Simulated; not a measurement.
# TbO3Ti, B3LYP5: a self-consistent calculation at fixed positions

Program: an electronic-structure code (development build), plane waves with its own PAW datasets. The cell is a known structure type with other elements put in, at an estimated volume. It was generated, and needn't be a real material.

## Input

Lengths are in Å, energies in eV and positions fractional. Keys for the starting density, mixing and convergence are left out.

```yaml
crystal:
  lattice:
    - [3.818708, 0.0, 0.0]
    - [0.0, 3.818708, 0.0]
    - [0.0, 0.0, 3.818708]
  atoms:
    - { symbol: Tb, position: [0.0, 0.0, 0.0] }
    - { symbol: O, position: [0.5, 0.5, 0.0] }
    - { symbol: O, position: [0.0, 0.5, 0.5] }
    - { symbol: O, position: [0.5, 0.0, 0.5] }
    - { symbol: Ti, position: [0.5, 0.5, 0.5] }
kpoints:
  mp_grid: { grid: [3, 3, 3], shift: [0, 0, 0] }
magnetization:
  spin_polarized: false
scf:
  occupations: { method: fermi_dirac }
hamiltonian:
  pseudopotentials: { kind: paw }
  xc: b3lyp5
basis:
  ecutwfc: 420
```

## Result

The hybrid ran on the mesh above. Its free energy and density were then corrected to a 5×5×5 mesh, by adding the change that a BLYP run showed between the two meshes.

- Free energy: -14160.7232 eV per cell, -2832.1446 eV per atom (its zero depends on the PAW datasets)
- Valence electrons: 49
- Spin: not polarised

Electrons near each atom are the smooth valence density's integral over a sphere (radii in Å: Tb 1.40, O 0.95, Ti 1.40). The spheres may overlap, only waves up to 11 Å⁻¹ are summed, and the values aren't ionic charges.

| Atom | Electrons |
|---|---|
| Tb 1 | 16.69 |
| O 2 | 5.84 |
| O 3 | 5.84 |
| O 4 | 5.84 |
| Ti 5 | 12.60 |

Long-wave Fourier components of the smooth valence density, as the integral over the cell of the density times exp(-iG·r), in electrons:

| h k l | d, Å | Re | Im |
|---|---|---|---|
| 0 0 1 | 3.819 | -0.04 | 0.00 |
| 0 1 0 | 3.819 | -0.06 | 0.00 |
| 1 0 0 | 3.819 | -0.06 | 0.00 |
| 0 1 1 | 2.700 | 13.1 | 0.00 |
| 0 1 -1 | 2.700 | 13.1 | 0.00 |
| 1 0 1 | 2.700 | 13.1 | 0.00 |
| 1 0 -1 | 2.700 | 13.1 | 0.00 |
| 1 1 0 | 2.700 | 13.1 | 0.00 |
| 1 -1 0 | 2.700 | 13.1 | 0.00 |
| 1 1 1 | 2.205 | 13.8 | 0.00 |
| 1 1 -1 | 2.205 | 13.8 | 0.00 |
| 1 -1 1 | 2.205 | 13.8 | 0.00 |
| 1 -1 -1 | 2.205 | 13.8 | 0.00 |
| 0 0 2 | 1.909 | 20.3 | 0.00 |

A later search on this cell and these settings reached a state 44 meV per atom lower, so the state above isn't the ground state. Spin polarisation was switched off, and a magnetic state may lie much lower.
